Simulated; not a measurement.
# PtK2Br6, r2SCAN: a self-consistent calculation at fixed positions

Program: an electronic-structure code (development build), plane waves with its own PAW datasets. The cell matches entry 5910135 of the Crystallography Open Database, at 0.996 times its volume per atom.

## Input

Lengths are in Å, energies in eV and positions fractional. Keys for the starting density, mixing and convergence are left out.

```yaml
crystal:
  lattice:
    - [0.0, 5.168059, 5.168059]
    - [5.168059, 0.0, 5.168059]
    - [5.168059, 5.168059, 0.0]
  atoms:
    - { symbol: Pt, position: [0.0, 0.0, 0.0] }
    - { symbol: K, position: [0.25, 0.25, 0.25] }
    - { symbol: K, position: [0.75, 0.75, 0.75] }
    - { symbol: Br, position: [0.76, 0.24, 0.24] }
    - { symbol: Br, position: [0.24, 0.76, 0.24] }
    - { symbol: Br, position: [0.24, 0.76, 0.76] }
    - { symbol: Br, position: [0.76, 0.24, 0.76] }
    - { symbol: Br, position: [0.24, 0.24, 0.76] }
    - { symbol: Br, position: [0.76, 0.76, 0.24] }
kpoints:
  mp_grid: { grid: [3, 3, 3], shift: [0.0, 0.0, 0.0] }
magnetization:
  spin_polarized: false
scf:
  occupations: { method: fermi_dirac }
  lower_state_search: "off"
hamiltonian:
  pseudopotentials: { kind: paw }
  xc: r2scan
basis:
  ecutwfc: 500
```

## Result

- Free energy: -32389.3112 eV per cell, -3598.8124 eV per atom (its zero depends on the PAW datasets)
- Energy extrapolated to zero smearing: -32389.3110 eV per cell
- Valence electrons: 78
- k-points at the start of the run: 4
- Spin: not polarised

Electrons near each atom are the smooth valence density's integral over a sphere (radii in Å: Pt 1.40, K 1.40, Br 1.40). The spheres may overlap, only waves up to 11 Å⁻¹ are summed, and the values aren't ionic charges.

| Atom | Electrons |
|---|---|
| Pt 1 | 17.03 |
| K 2 | 7.78 |
| K 3 | 7.78 |
| Br 4 | 6.11 |
| Br 5 | 6.11 |
| Br 6 | 6.11 |
| Br 7 | 6.11 |
| Br 8 | 6.11 |
| Br 9 | 6.11 |

Long-wave Fourier components of the smooth valence density, as its integral over the cell times exp(-iG·r), in electrons:

| h k l | d, Å | Re | Im |
|---|---|---|---|
| 0 0 1 | 5.968 | 17.7 | 0.00 |
| 0 1 0 | 5.968 | 17.7 | 0.00 |
| 1 0 0 | 5.968 | 17.7 | 0.00 |
| 1 1 1 | 5.968 | 17.7 | 0.00 |
| 0 1 1 | 5.168 | 11.2 | 0.00 |
| 1 0 1 | 5.168 | 11.2 | 0.00 |
| 1 1 0 | 5.168 | 11.2 | 0.00 |
| 1 2 1 | 3.654 | 16.4 | 0.00 |
| 2 1 1 | 3.654 | 16.4 | 0.00 |
| 0 1 -1 | 3.654 | 16.4 | 0.00 |
| 1 0 -1 | 3.654 | 16.4 | 0.00 |
| 1 1 2 | 3.654 | 16.4 | 0.00 |
| 1 -1 0 | 3.654 | 16.4 | 0.00 |
| 0 1 2 | 3.116 | 10.8 | 0.00 |

This state isn't known to be the ground state.
